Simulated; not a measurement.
# SnAs2S6K2, PBE: a self-consistent calculation at fixed positions

Program: an electronic-structure code (development build), plane waves with its own PAW datasets. The cell is a slab in vacuum. It was generated, and needn't be a real material.

## Input

Lengths are in Å, energies in eV and positions fractional. Keys for the starting density, mixing and convergence are left out.

```yaml
crystal:
  lattice:
    - [7.086875, 0.0, 0.0]
    - [-0.022141, -6.51356, 0.0]
    - [0.0, 0.0, 21.23009222]
  atoms:
    - { symbol: Sn, position: [0.012439, 0.210096, 0.50785342] }
    - { symbol: As, position: [0.048631, 0.722876, 0.58006698] }
    - { symbol: As, position: [0.966113, 0.764622, 0.40588743] }
    - { symbol: S, position: [0.230199, 0.491255, 0.53599019] }
    - { symbol: S, position: [0.22492, 0.189727, 0.41343183] }
    - { symbol: S, position: [0.256249, 0.010575, 0.56436892] }
    - { symbol: S, position: [0.78024, 0.970161, 0.46156397] }
    - { symbol: S, position: [0.777801, 0.328871, 0.59962491] }
    - { symbol: S, position: [0.783166, 0.483262, 0.43775958] }
    - { symbol: K, position: [0.608823, 0.724147, 0.58670844] }
    - { symbol: K, position: [0.419687, 0.729528, 0.40037509] }
kpoints:
  mp_grid: { grid: [3, 3, 1], shift: [0.0, 0.5, 0.0] }
magnetization:
  spin_polarized: false
scf:
  occupations: { method: fermi_dirac, width: 0.024 }
  lower_state_search: "off"
hamiltonian:
  pseudopotentials: { kind: paw }
  xc: pbe
efield:
  axis: 3
  dipole_correction: true
  amplitude: -0.248
basis:
  ecutwfc: 420
```

## Result

- Free energy: -24226.2942 eV per cell, -2202.3904 eV per atom (its zero depends on the PAW datasets)
- Energy extrapolated to zero smearing: -24226.2937 eV per cell
- Valence electrons: 98
- k-points at the start of the run: 5
- Spin: not polarised

Electrons near each atom are the smooth valence density's integral over a sphere (radii in Å: Sn 1.40, As 1.40, S 1.32, K 1.40). The spheres may overlap, only waves up to 11 Å⁻¹ are summed, and the values aren't ionic charges.

| Atom | Electrons |
|---|---|
| Sn 1 | 12.29 |
| As 2 | 13.90 |
| As 3 | 13.90 |
| S 4 | 5.35 |
| S 5 | 5.13 |
| S 6 | 5.24 |
| S 7 | 5.35 |
| S 8 | 5.10 |
| S 9 | 5.18 |
| K 10 | 7.86 |
| K 11 | 7.81 |

Long-wave Fourier components of the smooth valence density, as its integral over the cell times exp(-iG·r), in electrons:

| h k l | d, Å | Re | Im |
|---|---|---|---|
| 0 0 1 | 21.230 | -86.1 | -0.53 |
| 0 0 2 | 10.615 | 55.3 | 0.01 |
| 1 0 0 | 7.087 | 30.2 | -1.13 |
| 0 0 3 | 7.077 | -17.3 | 2.02 |
| 1 0 1 | 6.722 | -28.1 | 1.14 |
| 1 0 -1 | 6.722 | -27.2 | 1.52 |
| 0 1 0 | 6.514 | -0.91 | 20.1 |
| 0 1 1 | 6.227 | 2.86 | -17.9 |
| 0 1 -1 | 6.227 | -2.20 | -12.9 |
| 1 0 2 | 5.894 | 20.2 | -1.75 |
| 1 0 -2 | 5.894 | 21.6 | -1.74 |
| 0 1 2 | 5.552 | -2.04 | 7.06 |
| 0 1 -2 | 5.552 | 4.30 | -1.03 |
| 0 0 4 | 5.308 | -14.7 | -5.07 |

This state isn't known to be the ground state.
